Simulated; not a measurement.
# AuSb4La2, a composed functional: a self-consistent calculation at fixed positions

Program: an electronic-structure code (development build), plane waves with its own PAW datasets. The cell is a crystal's, with a point defect. It was generated, and needn't be a real material.

## Input

Lengths are in Å, energies in eV and positions fractional. Keys for the starting density, mixing and convergence are left out.

```yaml
crystal:
  lattice:
    - [4.474447, 0.000254, 0.033108]
    - [0.000254, 4.517747, 0.068811]
    - [0.07786, 0.161822, 10.548901]
  atoms:
    - { symbol: Au, position: [0.223023, 0.779252, 0.019667] }
    - { symbol: Sb, position: [0.260875, 0.271675, 0.210643] }
    - { symbol: Sb, position: [0.850587, 0.758135, 0.815204] }
    - { symbol: La, position: [0.303145, 0.251586, 0.798622] }
    - { symbol: La, position: [0.745829, 0.751459, 0.222953] }
    - { symbol: Sb, position: [0.698844, 0.251931, 0.472959] }
    - { symbol: Sb, position: [0.25612, 0.71951, 0.546685] }
kpoints:
  mp_grid: { grid: [3, 3, 1], shift: [0, 0, 0] }
magnetization:
  spin_polarized: false
scf:
  occupations: { method: gaussian, width: 0.0302 }
hamiltonian:
  pseudopotentials: { kind: paw }
  xc:
    exchange: pbe
    correlation: pbe
    exx: { coeff: 0.128, omega: 0.304 }
basis:
  ecutwfc: 420
```

## Result

The hybrid ran on the mesh above. Its free energy and density were then corrected to a 4×4×2 mesh, by adding the change that a PBE run showed between the two meshes.

- Free energy: -51606.4638 eV per cell, -7372.3520 eV per atom (its zero depends on the PAW datasets)
- Valence electrons: 101
- k-points at the start of the run: 5
- Spin: not polarised

Electrons near each atom are the smooth valence density's integral over a sphere (radii in Å: Au 1.40, Sb 1.40, La 1.40). The spheres may overlap, only waves up to 11 Å⁻¹ are summed, and the values aren't ionic charges.

| Atom | Electrons |
|---|---|
| Au 1 | 17.89 |
| Sb 2 | 13.18 |
| Sb 3 | 13.22 |
| La 4 | 8.19 |
| La 5 | 8.21 |
| Sb 6 | 12.97 |
| Sb 7 | 12.97 |

Long-wave Fourier components of the smooth valence density, as its integral over the cell times exp(-iG·r), in electrons:

| h k l | d, Å | Re | Im |
|---|---|---|---|
| 0 0 1 | 10.544 | 4.29 | -1.60 |
| 0 0 2 | 5.272 | 4.80 | -1.67 |
| 0 1 0 | 4.516 | -0.56 | 14.8 |
| 1 0 0 | 4.474 | 2.24 | -17.3 |
| 0 1 1 | 4.198 | -7.57 | 16.7 |
| 1 0 1 | 4.141 | 3.82 | -8.69 |
| 0 1 -1 | 4.106 | 16.9 | 14.6 |
| 1 0 -1 | 4.097 | 12.3 | -19.0 |
| 0 0 3 | 3.515 | -25.5 | 3.37 |
| 0 1 2 | 3.483 | 5.91 | 14.0 |
| 1 0 2 | 3.436 | -21.0 | -7.07 |
| 1 0 -2 | 3.387 | 14.7 | -11.7 |
| 0 1 -2 | 3.379 | -2.71 | 11.0 |
| 1 -1 0 | 3.179 | -3.97 | -10.8 |

This state isn't known to be the ground state.
